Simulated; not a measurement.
# F4Mn2, PBE +U: a self-consistent calculation at fixed positions

Program: an electronic-structure code (development build), plane waves with its own PAW datasets. The cell is a known structure type with other elements put in, at an estimated volume. It was generated, and needn't be a real material.

## Input

Lengths are in Å, energies in eV and positions fractional. Keys for the starting density, mixing and convergence are left out.

```yaml
crystal:
  lattice:
    - [4.90289, 0.0, 0.0]
    - [0.0, 4.90289, 0.0]
    - [0.0, 0.0, 3.161777]
  atoms:
    - { symbol: F, position: [0.327, 0.327, 0.0] }
    - { symbol: F, position: [0.173, 0.827, 0.5] }
    - { symbol: F, position: [0.673, 0.673, 0.0] }
    - { symbol: F, position: [0.827, 0.173, 0.5] }
    - { symbol: Mn, position: [0.0, 0.0, 0.0], spin: 4.5 }
    - { symbol: Mn, position: [0.5, 0.5, 0.5], spin: -4.5 }
kpoints:
  mp_grid: { grid: [4, 4, 6], shift: [0.5, 0.5, 0.5] }
magnetization:
  spin_polarized: true
scf:
  occupations: { method: fermi_dirac }
hamiltonian:
  pseudopotentials: { kind: paw }
  xc: pbe
  hubbard:
    sites: [{ species: Mn, l: d, u_eff: 5.21 }]
    projectors: all-electron-ortho-atomic
basis:
  ecutwfc: 420
```

## Result

- Free energy: -11031.9291 eV per cell, -1838.6549 eV per atom (its zero depends on the PAW datasets)
- Energy extrapolated to zero smearing: -11031.9291 eV per cell
- Valence electrons: 58
- k-points at the start of the run: 18
- Spin: collinear
- Total spin moment of the cell: about 0.0 μB

Electrons near each atom are the smooth valence density's integral over a sphere (radii in Å: F 0.96, Mn 1.40). The spheres may overlap, only waves up to 11 Å⁻¹ are summed, and the values aren't ionic charges. The spin moments are the program's own, from other spheres that don't overlap.

| Atom | Electrons | Spin moment, μB |
|---|---|---|
| F 1 | 6.79 | -0.04 |
| F 2 | 6.79 | 0.04 |
| F 3 | 6.79 | -0.04 |
| F 4 | 6.79 | 0.04 |
| Mn 5 | 14.44 | 4.09 |
| Mn 6 | 14.44 | -4.09 |

Long-wave Fourier components of the smooth valence density, as its integral over the cell times exp(-iG·r), in electrons:

| h k l | d, Å | Re | Im |
|---|---|---|---|
| 1 1 0 | 3.467 | 27.2 | 0.00 |
| 1 -1 0 | 3.467 | 27.2 | 0.00 |
| 0 1 1 | 2.657 | 9.61 | 0.00 |
| 0 1 -1 | 2.657 | 9.61 | 0.00 |
| 1 0 1 | 2.657 | 9.61 | 0.00 |
| 1 0 -1 | 2.657 | 9.61 | 0.00 |
| 0 2 0 | 2.451 | 7.24 | 0.00 |
| 2 0 0 | 2.451 | 7.24 | 0.00 |
| 1 1 1 | 2.336 | -14.6 | 0.00 |
| 1 1 -1 | 2.336 | -14.6 | 0.00 |
| 1 -1 1 | 2.336 | 14.6 | 0.00 |
| 1 -1 -1 | 2.336 | 14.6 | 0.00 |
| 1 2 0 | 2.193 | 12.9 | 0.00 |
| 1 -2 0 | 2.193 | -12.9 | 0.00 |

This state isn't known to be the ground state.
